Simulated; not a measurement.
# Gd3Pd3Cd3, PBE: a self-consistent calculation at fixed positions

Program: an electronic-structure code (development build), plane waves with its own PAW datasets. The cell matches entry 1535517 of the Crystallography Open Database, at 0.992 times its volume per atom.

## Input

Lengths are in Å, energies in eV and positions fractional. Keys for the starting density, mixing and convergence are left out.

```yaml
crystal:
  lattice:
    - [7.56188952, 0.0, 0.0]
    - [-3.78094476, 6.54878383, 0.0]
    - [0.0, 0.0, 3.90740844]
  atoms:
    - { symbol: Gd, position: [0.59347, 0.0, 0.0] }
    - { symbol: Gd, position: [0.40653, 0.40653, 0.0] }
    - { symbol: Gd, position: [0.0, 0.59347, 0.0] }
    - { symbol: Pd, position: [0.0, 0.0, 0.0] }
    - { symbol: Pd, position: [0.6667, 0.3333, 0.5] }
    - { symbol: Pd, position: [0.3333, 0.6667, 0.5] }
    - { symbol: Cd, position: [0.25365, 0.0, 0.5] }
    - { symbol: Cd, position: [0.74635, 0.74635, 0.5] }
    - { symbol: Cd, position: [0.0, 0.25365, 0.5] }
kpoints:
  mp_grid: { grid: [3, 3, 5], shift: [0.0, 0.0, 0.5] }
magnetization:
  spin_polarized: true
scf:
  occupations: { method: fermi_dirac, width: 0.0108 }
hamiltonian:
  pseudopotentials: { kind: paw }
  xc: pbe
basis:
  ecutwfc: 420
```

## Result

- Free energy: -73684.6710 eV per cell, -8187.1857 eV per atom (its zero depends on the PAW datasets)
- Energy extrapolated to zero smearing: -73684.6691 eV per cell
- Valence electrons: 168
- k-points at the start of the run: 12
- Spin: collinear
- Total spin moment of the cell: about 7.3 μB

Electrons near each atom are the smooth valence density's integral over a sphere (radii in Å: Gd 1.40, Pd 1.40, Cd 1.40). The spheres may overlap, only waves up to 11 Å⁻¹ are summed, and the values aren't ionic charges. The spin moments are the program's own, from other spheres that don't overlap.

| Atom | Electrons | Spin moment, μB |
|---|---|---|
| Gd 1 | 15.71 | 6.98 |
| Gd 2 | 15.71 | -6.97 |
| Gd 3 | 15.71 | 6.98 |
| Pd 4 | 17.40 | 0.00 |
| Pd 5 | 17.35 | 0.00 |
| Pd 6 | 17.35 | 0.00 |
| Cd 7 | 18.89 | 0.00 |
| Cd 8 | 18.89 | 0.01 |
| Cd 9 | 18.89 | 0.00 |

Long-wave Fourier components of the smooth valence density, as its integral over the cell times exp(-iG·r), in electrons:

| h k l | d, Å | Re | Im |
|---|---|---|---|
| 1 -1 0 | 6.549 | 6.97 | 0.00 |
| 1 0 0 | 6.549 | 6.98 | 0.00 |
| 0 1 0 | 6.549 | 6.98 | 0.00 |
| 0 0 1 | 3.907 | -22.9 | 0.00 |
| 2 -1 0 | 3.781 | 8.95 | 6.43 |
| 1 -2 0 | 3.781 | 8.95 | -6.43 |
| 1 1 0 | 3.781 | 8.95 | -6.43 |
| 1 -1 1 | 3.356 | 4.05 | 0.00 |
| 1 -1 -1 | 3.356 | 4.05 | 0.00 |
| 1 0 1 | 3.356 | 4.04 | 0.00 |
| 1 0 -1 | 3.356 | 4.04 | 0.00 |
| 0 1 1 | 3.356 | 4.04 | 0.00 |
| 0 1 -1 | 3.356 | 4.04 | 0.00 |
| 2 -2 0 | 3.274 | 5.59 | 0.00 |

This state isn't known to be the ground state.
